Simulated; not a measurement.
# Ru3, r2SCAN: a self-consistent calculation at fixed positions

Program: an electronic-structure code (development build), plane waves with its own PAW datasets. The cell is a crystal's, with a point defect. It was generated, and needn't be a real material.

## Input

Lengths are in Å, energies in eV and positions fractional. Keys for the starting density, mixing and convergence are left out.

```yaml
crystal:
  lattice:
    - [3.788701, 0.034406, 0.071854]
    - [0.034406, 3.818074, 0.042508]
    - [0.071854, 0.042508, 3.856293]
  atoms:
    - { symbol: Ru, position: [0.999215, 0.500519, 0.474932] }
    - { symbol: Ru, position: [0.493768, 0.983399, 0.46629] }
    - { symbol: Ru, position: [0.495383, 0.514948, 0.003732] }
kpoints:
  mp_grid: { grid: [5, 5, 5], shift: [0.0, 0.0, 0.5] }
magnetization:
  spin_polarized: false
scf:
  occupations: { method: cold, width: 0.0192 }
  lower_state_search: "off"
hamiltonian:
  pseudopotentials: { kind: paw }
  xc: r2scan
basis:
  ecutwfc: 500
```

## Result

- Free energy: -17668.1494 eV per cell, -5889.3831 eV per atom (its zero depends on the PAW datasets)
- Energy extrapolated to zero smearing: -17668.1493 eV per cell
- Valence electrons: 48
- k-points at the start of the run: 63
- Spin: not polarised

Electrons near each atom are the smooth valence density's integral over a sphere (radii in Å: Ru 1.40). The spheres may overlap, only waves up to 11 Å⁻¹ are summed, and the values aren't ionic charges.

| Atom | Electrons |
|---|---|
| Ru 1 | 15.05 |
| Ru 2 | 15.05 |
| Ru 3 | 15.05 |

Long-wave Fourier components of the smooth valence density, as its integral over the cell times exp(-iG·r), in electrons:

| h k l | d, Å | Re | Im |
|---|---|---|---|
| 0 0 1 | 3.854 | -11.1 | -4.55 |
| 0 1 0 | 3.817 | -11.5 | 2.34 |
| 1 0 0 | 3.786 | -11.4 | -0.72 |
| 1 0 1 | 2.753 | -8.91 | 0.77 |
| 0 1 1 | 2.742 | -8.32 | -0.34 |
| 1 1 0 | 2.712 | -8.53 | -1.84 |
| 0 1 -1 | 2.683 | -8.55 | 0.09 |
| 1 -1 0 | 2.665 | -8.49 | 1.57 |
| 1 0 -1 | 2.652 | -8.42 | -0.65 |
| 1 1 1 | 2.263 | 20.3 | 2.92 |
| 1 -1 1 | 2.203 | 19.9 | 2.79 |
| 1 -1 -1 | 2.180 | 19.4 | -1.82 |
| 1 1 -1 | 2.175 | 19.6 | -1.77 |
| 0 0 2 | 1.927 | 15.5 | 3.60 |

This state isn't known to be the ground state.
